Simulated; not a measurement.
# P2Se2Au2, BLYP: a self-consistent calculation at fixed positions

Program: an electronic-structure code (development build), plane waves with its own PAW datasets. The cell is a known structure type with other elements put in, at an estimated volume. It was generated, and needn't be a real material.

## Input

Lengths are in Å, energies in eV and positions fractional. Keys for the starting density, mixing and convergence are left out.

```yaml
crystal:
  lattice:
    - [3.778868, 0.0, 0.0]
    - [0.0, 3.778868, 0.0]
    - [0.0, 0.0, 7.828407]
  atoms:
    - { symbol: P, position: [0.0, 0.0, 0.0] }
    - { symbol: P, position: [0.5, 0.5, 0.0] }
    - { symbol: Se, position: [0.5, 0.0, 0.6435] }
    - { symbol: Se, position: [0.0, 0.5, 0.3565] }
    - { symbol: Au, position: [0.5, 0.0, 0.261] }
    - { symbol: Au, position: [0.0, 0.5, 0.739] }
kpoints:
  mp_grid: { grid: [5, 5, 3], shift: [0.5, 0.5, 0.0] }
magnetization:
  spin_polarized: false
scf:
  occupations: { method: gaussian, width: 0.0149 }
  lower_state_search: "off"
hamiltonian:
  pseudopotentials: { kind: paw }
  xc: blyp
basis:
  ecutwfc: 420
```

## Result

- Free energy: -38827.7573 eV per cell, -6471.2929 eV per atom (its zero depends on the PAW datasets)
- Energy extrapolated to zero smearing: -38827.7564 eV per cell
- Valence electrons: 80
- k-points at the start of the run: 12
- Spin: not polarised

Electrons near each atom are the smooth valence density's integral over a sphere (radii in Å: P 1.39, Se 1.40, Au 1.40). The spheres may overlap, only waves up to 11 Å⁻¹ are summed, and the values aren't ionic charges.

| Atom | Electrons |
|---|---|
| P 1 | 4.26 |
| P 2 | 4.26 |
| Se 3 | 14.88 |
| Se 4 | 14.88 |
| Au 5 | 17.83 |
| Au 6 | 17.83 |

Long-wave Fourier components of the smooth valence density, as its integral over the cell times exp(-iG·r), in electrons:

| h k l | d, Å | Re | Im |
|---|---|---|---|
| 0 0 1 | 7.828 | -12.5 | 0.00 |
| 0 0 2 | 3.914 | -28.3 | 0.00 |
| 0 1 1 | 3.403 | 0.00 | -7.42 |
| 0 1 -1 | 3.403 | 0.00 | 7.42 |
| 1 0 1 | 3.403 | 0.00 | 7.42 |
| 1 0 -1 | 3.403 | 0.00 | -7.42 |
| 0 1 2 | 2.719 | 0.00 | -16.8 |
| 0 1 -2 | 2.719 | 0.00 | 16.8 |
| 1 0 2 | 2.719 | 0.00 | 16.8 |
| 1 0 -2 | 2.719 | 0.00 | -16.8 |
| 1 1 0 | 2.672 | -38.5 | 0.00 |
| 1 -1 0 | 2.672 | -38.5 | 0.00 |
| 0 0 3 | 2.610 | 24.4 | 0.00 |
| 1 1 1 | 2.529 | 15.4 | 0.00 |

This state isn't known to be the ground state.
